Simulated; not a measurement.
# F6PtMnW2Rh6, r2SCAN: a self-consistent calculation at fixed positions

Program: an electronic-structure code (development build), plane waves with its own PAW datasets. The cell is a stack of two films. It was generated, and needn't be a real material.

## Input

Lengths are in Å, energies in eV and positions fractional. Keys for the starting density, mixing and convergence are left out.

```yaml
crystal:
  lattice:
    - [5.144334, 0.12494, 0.100751]
    - [-2.680366, -4.664365, -0.162775]
    - [0.183974, 0.236997, 9.746193]
  atoms:
    - { symbol: F, position: [0.51365, 0.318454, 0.057806] }
    - { symbol: F, position: [0.748219, 0.954035, 0.055895] }
    - { symbol: F, position: [0.186327, 0.761047, 0.060453] }
    - { symbol: F, position: [0.418895, 0.649852, 0.279083] }
    - { symbol: F, position: [0.170275, 0.035397, 0.283017] }
    - { symbol: F, position: [0.787186, 0.269167, 0.287836] }
    - { symbol: Pt, position: [0.501421, 0.985402, 0.170349] }
    - { symbol: Mn, position: [0.130224, 0.347664, 0.400381] }
    - { symbol: W, position: [0.006117, 0.590982, 0.620931] }
    - { symbol: W, position: [0.662871, 0.925903, 0.860704] }
    - { symbol: Rh, position: [0.018007, 0.104962, 0.612436] }
    - { symbol: Rh, position: [0.164325, 0.426413, 0.860924] }
    - { symbol: Rh, position: [0.508457, 0.628385, 0.633507] }
    - { symbol: Rh, position: [0.662723, 0.408544, 0.8584] }
    - { symbol: Rh, position: [0.498802, 0.118796, 0.620421] }
    - { symbol: Rh, position: [0.148942, 0.898929, 0.878614] }
kpoints:
  mp_grid: { grid: [4, 4, 2], shift: [0.0, 0.0, 0.0] }
magnetization:
  spin_polarized: false
scf:
  occupations: { method: fermi_dirac }
  lower_state_search: "off"
hamiltonian:
  pseudopotentials: { kind: paw }
  xc: r2scan
basis:
  ecutwfc: 500
```

## Result

- Free energy: -80571.8400 eV per cell, -5035.7400 eV per atom (its zero depends on the PAW datasets)
- Energy extrapolated to zero smearing: -80571.6090 eV per cell
- Valence electrons: 205
- k-points at the start of the run: 20
- Spin: not polarised

Electrons near each atom are the smooth valence density's integral over a sphere (radii in Å: F 0.96, Pt 1.40, Mn 1.40, W 1.40, Rh 1.40). The spheres may overlap, only waves up to 11 Å⁻¹ are summed, and the values aren't ionic charges.

| Atom | Electrons |
|---|---|
| F 1 | 6.72 |
| F 2 | 7.00 |
| F 3 | 6.91 |
| F 4 | 6.74 |
| F 5 | 6.70 |
| F 6 | 6.83 |
| Pt 7 | 18.29 |
| Mn 8 | 14.58 |
| W 9 | 12.48 |
| W 10 | 12.73 |
| Rh 11 | 16.57 |
| Rh 12 | 16.54 |
| Rh 13 | 16.62 |
| Rh 14 | 16.64 |
| Rh 15 | 16.48 |
| Rh 16 | 16.61 |

Long-wave Fourier components of the smooth valence density, as its integral over the cell times exp(-iG·r), in electrons:

| h k l | d, Å | Re | Im |
|---|---|---|---|
| 0 0 1 | 9.732 | 7.57 | 38.1 |
| 0 0 2 | 4.866 | -11.9 | -5.42 |
| 0 1 0 | 4.594 | 11.4 | -12.2 |
| 1 -1 0 | 4.575 | -13.7 | 11.4 |
| 1 0 0 | 4.398 | -11.0 | -13.9 |
| 1 -1 1 | 4.233 | -3.42 | -3.63 |
| 0 1 -1 | 4.232 | 15.0 | 27.4 |
| 0 1 1 | 4.080 | 6.58 | 0.95 |
| 1 -1 -1 | 4.054 | -21.8 | -28.4 |
| 1 0 1 | 4.021 | -18.0 | 13.5 |
| 1 0 -1 | 3.995 | -7.14 | -0.06 |
| 1 -1 2 | 3.431 | 0.78 | 4.78 |
| 0 1 -2 | 3.422 | -12.6 | 22.7 |
| 1 0 2 | 3.277 | 20.9 | 23.5 |

This state isn't known to be the ground state.
